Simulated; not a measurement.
# Rb8, LDA: a self-consistent calculation at fixed positions

Program: an electronic-structure code (development build), plane waves with its own PAW datasets. The system is an isolated atom, molecule or cluster in a periodic box.

## Input

Lengths are in Å, energies in eV and positions fractional. Keys for the starting density, mixing and convergence are left out.

```yaml
crystal:
  lattice:
    - [16.864736, 0.0, 0.0]
    - [0.0, 18.123317, 0.0]
    - [0.0, 0.0, 19.03164]
  atoms:
    - { symbol: Rb, position: [0.506749234, 0.500814537, 0.492669795] }
    - { symbol: Rb, position: [0.497963938, 0.693654721, 0.392950851] }
    - { symbol: Rb, position: [0.475900582, 0.503731023, 0.291724341] }
    - { symbol: Rb, position: [0.538719758, 0.501794448, 0.708275659] }
    - { symbol: Rb, position: [0.533364729, 0.692701962, 0.604526487] }
    - { symbol: Rb, position: [0.670792792, 0.420657362, 0.36698105] }
    - { symbol: Rb, position: [0.329207208, 0.574374167, 0.630068923] }
    - { symbol: Rb, position: [0.46998939, 0.306345279, 0.389288868] }
kpoints:
  mp_grid: { grid: [1, 1, 1], shift: [0.0, 0.0, 0.0] }
magnetization:
  spin_polarized: false
scf:
  occupations: { method: gaussian, width: 0.0588 }
  lower_state_search: "off"
hamiltonian:
  pseudopotentials: { kind: paw }
  xc: lda
basis:
  ecutwfc: 420
```

## Result

- Free energy: -25361.6901 eV per cell, -3170.2113 eV per atom (its zero depends on the PAW datasets)
- Energy extrapolated to zero smearing: -25361.6767 eV per cell
- Valence electrons: 72
- k-points at the start of the run: 1
- Spin: not polarised

Electrons near each atom are the smooth valence density's integral over a sphere (radii in Å: Rb 1.40). The spheres may overlap, only waves up to 11 Å⁻¹ are summed, and the values aren't ionic charges.

| Atom | Electrons |
|---|---|
| Rb 1 | 7.44 |
| Rb 2 | 7.43 |
| Rb 3 | 7.44 |
| Rb 4 | 7.43 |
| Rb 5 | 7.43 |
| Rb 6 | 7.43 |
| Rb 7 | 7.43 |
| Rb 8 | 7.43 |

Long-wave Fourier components of the smooth valence density, as its integral over the cell times exp(-iG·r), in electrons:

| h k l | d, Å | Re | Im |
|---|---|---|---|
| 0 0 1 | 19.032 | -45.8 | -6.27 |
| 0 1 0 | 18.123 | -50.9 | 8.34 |
| 1 0 0 | 16.865 | -59.6 | 1.21 |
| 0 1 1 | 13.124 | 19.7 | -4.15 |
| 0 1 -1 | 13.124 | 40.9 | -8.81 |
| 1 0 1 | 12.622 | 43.4 | 5.58 |
| 1 0 -1 | 12.622 | 32.3 | -6.71 |
| 1 1 0 | 12.346 | 44.7 | -9.15 |
| 1 -1 0 | 12.346 | 37.1 | 7.10 |
| 1 1 1 | 10.358 | -24.5 | 3.96 |
| 1 1 -1 | 10.358 | -27.8 | 9.45 |
| 1 -1 1 | 10.358 | -34.4 | -7.88 |
| 1 -1 -1 | 10.358 | -8.95 | -3.82 |
| 0 0 2 | 9.516 | -1.65 | 8.79 |

This state isn't known to be the ground state.
